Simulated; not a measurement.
# Ba2Li4Si2, PBE: a self-consistent calculation at fixed positions

Program: an electronic-structure code (development build), plane waves with its own PAW datasets. The cell is a crystal's, with a point defect. It was generated, and needn't be a real material.

## Input

Lengths are in Å, energies in eV and positions fractional. Keys for the starting density, mixing and convergence are left out.

```yaml
crystal:
  lattice:
    - [4.681506, 0.021336, 0.006086]
    - [0.030383, 6.590278, -0.042672]
    - [0.008025, -0.039511, 6.557334]
  atoms:
    - { symbol: Ba, position: [0.99617, 0.247127, 0.595358] }
    - { symbol: Li, position: [0.988403, 0.758768, 0.597045] }
    - { symbol: Li, position: [0.504335, 0.257184, 0.405971] }
    - { symbol: Li, position: [0.501549, 0.74753, 0.402324] }
    - { symbol: Si, position: [0.991996, 0.489027, 0.30155] }
    - { symbol: Si, position: [0.497554, 0.000419, 0.686363] }
    - { symbol: Li, position: [0.010282, 0.991761, 0.085535] }
    - { symbol: Ba, position: [0.497473, 0.508379, 0.897138] }
kpoints:
  mp_grid: { grid: [4, 3, 3], shift: [0.0, 0.5, 0.0] }
magnetization:
  spin_polarized: false
scf:
  occupations: { method: fermi_dirac }
  lower_state_search: "off"
hamiltonian:
  pseudopotentials: { kind: paw }
  xc: pbe
basis:
  ecutwfc: 420
```

## Result

- Free energy: -13987.8975 eV per cell, -1748.4872 eV per atom (its zero depends on the PAW datasets)
- Energy extrapolated to zero smearing: -13987.8387 eV per cell
- Valence electrons: 40
- k-points at the start of the run: 19
- Spin: not polarised

Electrons near each atom are the smooth valence density's integral over a sphere (radii in Å: Ba 1.40, Li 1.40, Si 1.40). The spheres may overlap, only waves up to 11 Å⁻¹ are summed, and the values aren't ionic charges.

| Atom | Electrons |
|---|---|
| Ba 1 | 7.70 |
| Li 2 | 2.71 |
| Li 3 | 2.88 |
| Li 4 | 2.64 |
| Si 5 | 3.21 |
| Si 6 | 3.19 |
| Li 7 | 2.29 |
| Ba 8 | 7.38 |

Long-wave Fourier components of the smooth valence density, as the integral over the cell of the density times exp(-iG·r), in electrons:

| h k l | d, Å | Re | Im |
|---|---|---|---|
| 0 1 0 | 6.590 | -4.91 | -4.82 |
| 0 0 1 | 6.557 | -6.84 | 6.15 |
| 1 0 0 | 4.681 | 0.00 | 0.26 |
| 0 1 -1 | 4.677 | -5.01 | 3.39 |
| 0 1 1 | 4.619 | -1.27 | 3.86 |
| 1 1 0 | 3.833 | 3.40 | -3.23 |
| 1 0 1 | 3.815 | -4.29 | -1.73 |
| 1 0 -1 | 3.805 | -4.26 | 0.75 |
| 1 -1 0 | 3.800 | 3.36 | 2.83 |
| 1 1 -1 | 3.317 | 4.65 | 0.17 |
| 1 1 1 | 3.302 | 6.63 | 3.16 |
| 1 -1 1 | 3.301 | 4.30 | -0.12 |
| 0 2 0 | 3.295 | -1.22 | 0.18 |
| 0 0 2 | 3.279 | 3.54 | 0.00 |

This state isn't known to be the ground state.
